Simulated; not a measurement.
# PtF6, PBEsol with spin-orbit coupling: a self-consistent calculation at fixed positions

Program: an electronic-structure code (development build), plane waves with its own PAW datasets. The cell is a crystal's, with a point defect. It was generated, and needn't be a real material.

## Input

Lengths are in Å, energies in eV and positions fractional. Keys for the starting density, mixing and convergence are left out.

```yaml
crystal:
  lattice:
    - [5.08368, 0.037461, 0.165384]
    - [-2.509398, 4.405479, -0.090995]
    - [0.135024, -2.958551, 4.775431]
  atoms:
    - { symbol: Pt, position: [0.494482, 0.98922, 0.491436] }
    - { symbol: F, position: [0.274809, 0.154032, 0.741391] }
    - { symbol: F, position: [0.556481, 0.82121, 0.724242] }
    - { symbol: F, position: [0.915475, 0.481112, 0.748551] }
    - { symbol: F, position: [0.735707, 0.855109, 0.265688] }
    - { symbol: F, position: [0.443966, 0.166998, 0.265307] }
    - { symbol: F, position: [0.096129, 0.51835, 0.239387] }
kpoints:
  mp_grid: { grid: [4, 5, 4], shift: [0.0, 0.5, 0.0] }
magnetization:
  noncollinear: true
  spin_orbit: true
scf:
  occupations: { method: fermi_dirac }
hamiltonian:
  pseudopotentials: { kind: paw_fr }
  xc: pbesol
basis:
  ecutwfc: 420
```

## Result

- Free energy: -17210.9763 eV per cell, -2458.7109 eV per atom (its zero depends on the PAW datasets)
- Energy extrapolated to zero smearing: -17210.8987 eV per cell
- Valence electrons: 60
- k-points at the start of the run: 42
- Spin: spinor wavefunctions, with every site's spin moment under 0.01 μB

Electrons near each atom are the smooth valence density's integral over a sphere (radii in Å: Pt 1.40, F 0.96). The spheres may overlap, only waves up to 11 Å⁻¹ are summed, and the values aren't ionic charges.

| Atom | Electrons |
|---|---|
| Pt 1 | 17.28 |
| F 2 | 6.61 |
| F 3 | 6.55 |
| F 4 | 6.49 |
| F 5 | 6.64 |
| F 6 | 6.56 |
| F 7 | 6.52 |

Long-wave Fourier components of the smooth valence density, as the integral over the cell of the density times exp(-iG·r), in electrons:

| h k l | d, Å | Re | Im |
|---|---|---|---|
| 0 0 1 | 4.762 | -16.1 | -0.74 |
| 1 0 0 | 4.299 | -15.9 | -0.77 |
| 0 1 -1 | 4.231 | -15.3 | 0.01 |
| 1 -1 0 | 4.116 | -16.7 | 0.86 |
| 1 -1 1 | 3.832 | 13.3 | 0.11 |
| 0 1 0 | 3.753 | 13.0 | 0.81 |
| 1 0 -1 | 3.676 | 12.7 | -0.79 |
| 1 0 1 | 2.858 | 12.6 | 0.24 |
| 0 1 -2 | 2.785 | 8.07 | -1.01 |
| 1 -1 -1 | 2.691 | 7.33 | -1.33 |
| 1 1 -1 | 2.567 | -7.01 | 1.05 |
| 2 -1 0 | 2.538 | -5.74 | 0.76 |
| 1 -2 1 | 2.534 | -3.09 | -0.14 |
| 1 -1 2 | 2.459 | -3.93 | 0.16 |

This state isn't known to be the ground state.
